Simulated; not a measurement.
# Cs4P6, r2SCAN: a self-consistent calculation at fixed positions

Program: an electronic-structure code (development build), plane waves with its own PAW datasets. The cell is a slab in vacuum. It was generated, and needn't be a real material.

## Input

Lengths are in Å, energies in eV and positions fractional. Keys for the starting density, mixing and convergence are left out.

```yaml
crystal:
  lattice:
    - [6.737823, 0.0, 0.0]
    - [3.026411, 8.172928, 0.0]
    - [0.0, 0.0, 14.108911]
  atoms:
    - { symbol: Cs, position: [0.269722, 0.062423, 0.098838] }
    - { symbol: Cs, position: [0.547183, 0.261967, 0.355402] }
    - { symbol: Cs, position: [0.16598, 0.591171, 0.119336] }
    - { symbol: Cs, position: [0.59826, 0.738729, 0.321246] }
    - { symbol: P, position: [0.001778, 0.361013, 0.270011] }
    - { symbol: P, position: [0.124803, 0.10392, 0.356783] }
    - { symbol: P, position: [0.772373, 0.973294, 0.161969] }
    - { symbol: P, position: [0.669891, 0.202772, 0.098627] }
    - { symbol: P, position: [0.772883, 0.404757, 0.160242] }
    - { symbol: P, position: [0.006371, 0.925459, 0.288646] }
kpoints:
  mp_grid: { grid: [3, 3, 1], shift: [0.5, 0.5, 0.0] }
magnetization:
  spin_polarized: false
scf:
  occupations: { method: fermi_dirac }
  lower_state_search: "off"
hamiltonian:
  pseudopotentials: { kind: paw }
  xc: r2scan
basis:
  ecutwfc: 500
```

## Result

- Free energy: -27302.9775 eV per cell, -2730.2977 eV per atom (its zero depends on the PAW datasets)
- Energy extrapolated to zero smearing: -27302.9761 eV per cell
- Valence electrons: 66
- k-points at the start of the run: 5
- Spin: not polarised

Electrons near each atom are the smooth valence density's integral over a sphere (radii in Å: Cs 1.40, P 1.39). The spheres may overlap, only waves up to 11 Å⁻¹ are summed, and the values aren't ionic charges.

| Atom | Electrons |
|---|---|
| Cs 1 | 6.70 |
| Cs 2 | 6.69 |
| Cs 3 | 6.69 |
| Cs 4 | 6.69 |
| P 5 | 4.56 |
| P 6 | 4.42 |
| P 7 | 4.68 |
| P 8 | 4.66 |
| P 9 | 4.62 |
| P 10 | 4.52 |

Long-wave Fourier components of the smooth valence density, as its integral over the cell times exp(-iG·r), in electrons:

| h k l | d, Å | Re | Im |
|---|---|---|---|
| 0 0 1 | 14.109 | 8.48 | -49.3 |
| 0 1 0 | 8.173 | 6.30 | -9.10 |
| 0 1 1 | 7.072 | -5.21 | -4.64 |
| 0 1 -1 | 7.072 | 5.41 | 2.99 |
| 0 0 2 | 7.054 | -14.7 | -5.87 |
| 1 0 0 | 6.319 | 1.04 | 2.01 |
| 1 1 0 | 6.135 | 1.96 | -0.69 |
| 1 0 1 | 5.767 | 6.86 | -5.02 |
| 1 0 -1 | 5.767 | 0.05 | -1.36 |
| 1 1 1 | 5.626 | -1.57 | 2.42 |
| 1 1 -1 | 5.626 | 1.33 | 4.98 |
| 0 1 2 | 5.340 | 0.42 | -0.45 |
| 0 1 -2 | 5.340 | 0.97 | -3.11 |
| 1 0 2 | 4.707 | -6.34 | -10.8 |

This state isn't known to be the ground state.
